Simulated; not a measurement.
# Cu2W2O8, RPBE: a self-consistent calculation at fixed positions

Program: an electronic-structure code (development build), plane waves with its own PAW datasets. The cell matches entry 4000806 of the Crystallography Open Database, at 0.963 times its volume per atom.

## Input

Lengths are in Å, energies in eV and positions fractional. Keys for the starting density, mixing and convergence are left out.

```yaml
crystal:
  lattice:
    - [4.56154674, 0.0, 0.0]
    - [0.52610826, 5.64984095, 0.0]
    - [-0.12386278, -0.10109454, 4.79288232]
  atoms:
    - { symbol: Cu, position: [0.4977, 0.6621, 0.2458] }
    - { symbol: Cu, position: [0.5023, 0.3379, 0.7542] }
    - { symbol: W, position: [0.01607, 0.1769, 0.25208] }
    - { symbol: W, position: [0.98393, 0.8231, 0.74792] }
    - { symbol: O, position: [0.2526, 0.358, 0.4232] }
    - { symbol: O, position: [0.7474, 0.642, 0.5768] }
    - { symbol: O, position: [0.2178, 0.888, 0.4306] }
    - { symbol: O, position: [0.7822, 0.112, 0.5694] }
    - { symbol: O, position: [0.7388, 0.387, 0.0941] }
    - { symbol: O, position: [0.2612, 0.613, 0.9059] }
    - { symbol: O, position: [0.7763, 0.904, 0.0613] }
    - { symbol: O, position: [0.2237, 0.096, 0.9387] }
kpoints:
  mp_grid: { grid: [4, 3, 4], shift: [0.5, 0.5, 0.0] }
magnetization:
  spin_polarized: false
scf:
  occupations: { method: fermi_dirac }
  lower_state_search: "off"
hamiltonian:
  pseudopotentials: { kind: paw }
  xc: rpbe
basis:
  ecutwfc: 420
```

## Result

- Free energy: -38607.2588 eV per cell, -3217.2716 eV per atom (its zero depends on the PAW datasets)
- Energy extrapolated to zero smearing: -38607.1625 eV per cell
- Valence electrons: 114
- k-points at the start of the run: 24
- Spin: not polarised

Electrons near each atom are the smooth valence density's integral over a sphere (radii in Å: Cu 1.40, W 1.40, O 0.95). The spheres may overlap, only waves up to 11 Å⁻¹ are summed, and the values aren't ionic charges.

| Atom | Electrons |
|---|---|
| Cu 1 | 19.08 |
| Cu 2 | 19.08 |
| W 3 | 13.99 |
| W 4 | 13.99 |
| O 5 | 5.86 |
| O 6 | 5.86 |
| O 7 | 5.85 |
| O 8 | 5.85 |
| O 9 | 5.82 |
| O 10 | 5.82 |
| O 11 | 5.83 |
| O 12 | 5.83 |

Long-wave Fourier components of the smooth valence density, as its integral over the cell times exp(-iG·r), in electrons:

| h k l | d, Å | Re | Im |
|---|---|---|---|
| 0 1 0 | 5.649 | -5.98 | 0.00 |
| 0 0 1 | 4.793 | 0.26 | 0.00 |
| 1 0 0 | 4.541 | -10.2 | 0.00 |
| 1 1 0 | 3.710 | 25.8 | 0.00 |
| 0 1 -1 | 3.693 | -9.24 | 0.00 |
| 0 1 1 | 3.617 | 8.25 | 0.00 |
| 1 -1 0 | 3.390 | 27.9 | 0.00 |
| 1 0 -1 | 3.336 | -0.08 | 0.00 |
| 1 0 1 | 3.258 | -3.24 | 0.00 |
| 1 1 -1 | 2.982 | 39.4 | 0.00 |
| 1 1 1 | 2.888 | -35.2 | 0.00 |
| 0 2 0 | 2.824 | -16.8 | 0.00 |
| 1 -1 -1 | 2.774 | -33.4 | 0.00 |
| 1 -1 1 | 2.761 | 32.0 | 0.00 |

This state isn't known to be the ground state.
